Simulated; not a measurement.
# Ir4Si4Er2, PBE: a self-consistent calculation at fixed positions

Program: an electronic-structure code (development build), plane waves with its own PAW datasets. The cell is a known structure type with other elements put in, then strained and with its atoms displaced. It was generated, and needn't be a real material.

## Input

Lengths are in Å, energies in eV and positions fractional. Keys for the starting density, mixing and convergence are left out.

```yaml
crystal:
  lattice:
    - [4.159521, -0.156573, -0.04683]
    - [-0.156573, 3.991017, -0.074928]
    - [-0.111443, -0.178307, 9.991209]
  atoms:
    - { symbol: Ir, position: [0.003624, 0.015169, 0.00143] }
    - { symbol: Ir, position: [0.509486, 0.520592, 0.993453] }
    - { symbol: Si, position: [0.000716, 0.48949, 0.85658] }
    - { symbol: Si, position: [0.500981, 0.002617, 0.136585] }
    - { symbol: Er, position: [0.987492, 0.491885, 0.266261] }
    - { symbol: Er, position: [0.509544, 0.003248, 0.741208] }
    - { symbol: Si, position: [0.994265, 0.994376, 0.500696] }
    - { symbol: Si, position: [0.501079, 0.50759, 0.489686] }
    - { symbol: Ir, position: [0.007112, 0.529431, 0.625101] }
    - { symbol: Ir, position: [0.514977, 0.987814, 0.366072] }
kpoints:
  mp_grid: { grid: [4, 5, 2], shift: [0.5, 0.5, 0.0] }
magnetization:
  spin_polarized: false
scf:
  occupations: { method: fermi_dirac }
  lower_state_search: "off"
hamiltonian:
  pseudopotentials: { kind: paw }
  xc: pbe
basis:
  ecutwfc: 420
```

## Result

- Free energy: -74465.5493 eV per cell, -7446.5549 eV per atom (its zero depends on the PAW datasets)
- Energy extrapolated to zero smearing: -74464.9647 eV per cell
- Valence electrons: 128
- k-points at the start of the run: 20
- Spin: not polarised

Electrons near each atom are the smooth valence density's integral over a sphere (radii in Å: Ir 1.40, Si 1.40, Er 1.40). The spheres may overlap, only waves up to 11 Å⁻¹ are summed, and the values aren't ionic charges.

| Atom | Electrons |
|---|---|
| Ir 1 | 16.13 |
| Ir 2 | 16.14 |
| Si 3 | 3.98 |
| Si 4 | 4.03 |
| Er 5 | 20.07 |
| Er 6 | 20.04 |
| Si 7 | 3.99 |
| Si 8 | 3.96 |
| Ir 9 | 16.45 |
| Ir 10 | 16.50 |

Long-wave Fourier components of the smooth valence density, as its integral over the cell times exp(-iG·r), in electrons:

| h k l | d, Å | Re | Im |
|---|---|---|---|
| 0 0 1 | 9.984 | 4.24 | -0.14 |
| 0 0 2 | 4.992 | -6.25 | 2.80 |
| 1 0 0 | 4.149 | 0.05 | 3.60 |
| 0 1 0 | 3.980 | 0.24 | 2.48 |
| 1 0 -1 | 3.865 | -2.89 | 12.9 |
| 1 0 1 | 3.799 | 0.19 | -13.3 |
| 0 1 -1 | 3.746 | 2.64 | -14.3 |
| 0 1 1 | 3.650 | -0.14 | 10.5 |
| 0 0 3 | 3.328 | 40.6 | 1.53 |
| 1 0 -2 | 3.230 | 3.07 | 13.4 |
| 0 1 -2 | 3.171 | -2.41 | -10.9 |
| 1 0 2 | 3.153 | -0.30 | -16.7 |
| 0 1 2 | 3.056 | -0.03 | 13.5 |
| 1 -1 0 | 2.990 | -28.8 | 2.03 |

This state isn't known to be the ground state.
